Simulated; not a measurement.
# Ni8In4, a composed functional: a self-consistent calculation at fixed positions

Program: an electronic-structure code (development build), plane waves with its own PAW datasets. The cell is a slab in vacuum. It was generated, and needn't be a real material.

## Input

Lengths are in Å, energies in eV and positions fractional. Keys for the starting density, mixing and convergence are left out.

```yaml
crystal:
  lattice:
    - [4.268302, 0.0, 0.0]
    - [-1.956521, 6.331598, 0.0]
    - [0.0, 0.0, 21.84223908]
  atoms:
    - { symbol: Ni, position: [0.260842, 0.307466, 0.38915424] }
    - { symbol: Ni, position: [0.934133, 0.61993, 0.52152608] }
    - { symbol: Ni, position: [0.533247, 0.864805, 0.41427538] }
    - { symbol: Ni, position: [0.184843, 0.180788, 0.54784082] }
    - { symbol: Ni, position: [0.751332, 0.250982, 0.47342423] }
    - { symbol: Ni, position: [0.338498, 0.560441, 0.60515061] }
    - { symbol: Ni, position: [0.918764, 0.594538, 0.40544157] }
    - { symbol: Ni, position: [0.573751, 0.908654, 0.53325887] }
    - { symbol: In, position: [0.121915, 0.982583, 0.446994] }
    - { symbol: In, position: [0.730487, 0.299019, 0.58937584] }
    - { symbol: In, position: [0.386445, 0.520503, 0.47990721] }
    - { symbol: In, position: [0.057279, 0.828822, 0.61084576] }
kpoints:
  mp_grid: { grid: [5, 3, 1], shift: [0.5, 0.0, 0.0] }
magnetization:
  spin_polarized: false
scf:
  occupations: { method: cold, width: 0.0413 }
  lower_state_search: "off"
hamiltonian:
  pseudopotentials: { kind: paw }
  xc: { exchange: pbe, correlation: pbe }
efield:
  axis: 3
  dipole_correction: true
  amplitude: 0.228
basis:
  ecutwfc: 420
```

## Result

- Free energy: -69102.8908 eV per cell, -5758.5742 eV per atom (its zero depends on the PAW datasets)
- Energy extrapolated to zero smearing: -69102.8894 eV per cell
- Valence electrons: 196
- k-points at the start of the run: 8
- Spin: not polarised

Electrons near each atom are the smooth valence density's integral over a sphere (radii in Å: Ni 1.38, In 1.40). The spheres may overlap, only waves up to 11 Å⁻¹ are summed, and the values aren't ionic charges.

| Atom | Electrons |
|---|---|
| Ni 1 | 17.36 |
| Ni 2 | 18.02 |
| Ni 3 | 17.64 |
| Ni 4 | 17.84 |
| Ni 5 | 17.67 |
| Ni 6 | 17.51 |
| Ni 7 | 17.40 |
| Ni 8 | 17.57 |
| In 9 | 11.90 |
| In 10 | 11.73 |
| In 11 | 11.92 |
| In 12 | 11.60 |

Long-wave Fourier components of the smooth valence density, as the integral over the cell of the density times exp(-iG·r), in electrons:

| h k l | d, Å | Re | Im |
|---|---|---|---|
| 0 0 1 | 21.842 | -174 | -2.06 |
| 0 0 2 | 10.921 | 116 | 3.50 |
| 0 0 3 | 7.281 | -45.6 | -3.37 |
| 0 1 0 | 6.332 | -13.6 | 2.94 |
| 0 1 1 | 6.081 | 5.92 | -2.71 |
| 0 1 -1 | 6.081 | 13.7 | -0.80 |
| 0 1 2 | 5.478 | 3.67 | 0.28 |
| 0 1 -2 | 5.478 | -4.66 | -2.82 |
| 0 0 4 | 5.461 | -11.5 | 0.63 |
| 0 1 3 | 4.778 | -9.42 | 3.47 |
| 0 1 -3 | 4.778 | -9.15 | 6.16 |
| 0 0 5 | 4.368 | 39.6 | 4.97 |
| 0 1 4 | 4.135 | 8.66 | -7.46 |
| 0 1 -4 | 4.135 | 19.5 | -7.32 |

This state isn't known to be the ground state. Spin polarisation was switched off, and a magnetic state may lie much lower.
